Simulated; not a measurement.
# WBa2ZnO6, revPBE: a self-consistent calculation at fixed positions

Program: an electronic-structure code (development build), plane waves with its own PAW datasets. The cell is a slab in vacuum. It was generated, and needn't be a real material.

## Input

Lengths are in Å, energies in eV and positions fractional. Keys for the starting density, mixing and convergence are left out.

```yaml
crystal:
  lattice:
    - [5.567255, 0.0, 0.0]
    - [-2.460155, 5.280706, 0.0]
    - [0.0, 0.0, 17.040692]
  atoms:
    - { symbol: W, position: [0.869329, 0.117584, 0.104774] }
    - { symbol: Ba, position: [0.536247, 0.429411, 0.171513] }
    - { symbol: Ba, position: [0.211157, 0.794849, 0.033379] }
    - { symbol: Zn, position: [0.205116, 0.767016, 0.239063] }
    - { symbol: O, position: [0.175264, 0.272741, 0.038695] }
    - { symbol: O, position: [0.013275, 0.403036, 0.161792] }
    - { symbol: O, position: [0.583385, 0.953502, 0.163752] }
    - { symbol: O, position: [0.720751, 0.814544, 0.040579] }
    - { symbol: O, position: [0.026674, 0.957553, 0.165938] }
    - { symbol: O, position: [0.740285, 0.278795, 0.037503] }
kpoints:
  mp_grid: { grid: [4, 4, 1], shift: [0.0, 0.0, 0.0] }
magnetization:
  spin_polarized: false
scf:
  occupations: { method: fermi_dirac, width: 0.064 }
  lower_state_search: "off"
hamiltonian:
  pseudopotentials: { kind: paw }
  xc: revpbe
basis:
  ecutwfc: 420
```

## Result

- Free energy: -29044.6465 eV per cell, -2904.4646 eV per atom (its zero depends on the PAW datasets)
- Energy extrapolated to zero smearing: -29044.6000 eV per cell
- Valence electrons: 82
- k-points at the start of the run: 10
- Spin: not polarised

Electrons near each atom are the smooth valence density's integral over a sphere (radii in Å: W 1.40, Ba 1.40, Zn 1.40, O 0.95). The spheres may overlap, only waves up to 11 Å⁻¹ are summed, and the values aren't ionic charges.

| Atom | Electrons |
|---|---|
| W 1 | 14.46 |
| Ba 2 | 7.36 |
| Ba 3 | 7.35 |
| Zn 4 | 10.90 |
| O 5 | 5.64 |
| O 6 | 5.79 |
| O 7 | 5.80 |
| O 8 | 5.65 |
| O 9 | 5.75 |
| O 10 | 5.71 |

Long-wave Fourier components of the smooth valence density, as its integral over the cell times exp(-iG·r), in electrons:

| h k l | d, Å | Re | Im |
|---|---|---|---|
| 0 0 1 | 17.041 | 52.3 | -50.2 |
| 0 0 2 | 8.520 | 2.52 | -48.2 |
| 0 0 3 | 5.680 | -12.1 | -15.7 |
| 0 1 0 | 5.281 | 11.5 | 0.48 |
| 1 0 0 | 5.046 | 12.7 | 0.64 |
| 0 1 1 | 5.044 | 12.0 | -12.7 |
| 0 1 -1 | 5.044 | 5.23 | 0.55 |
| 1 0 1 | 4.839 | 6.02 | -1.00 |
| 1 0 -1 | 4.839 | 11.1 | 14.4 |
| 1 -1 0 | 4.798 | -8.87 | 9.68 |
| 1 -1 1 | 4.619 | 2.81 | 18.1 |
| 1 -1 -1 | 4.619 | -5.35 | 2.71 |
| 0 1 2 | 4.489 | -5.07 | -19.0 |
| 0 1 -2 | 4.489 | 9.86 | -1.27 |

This state isn't known to be the ground state.
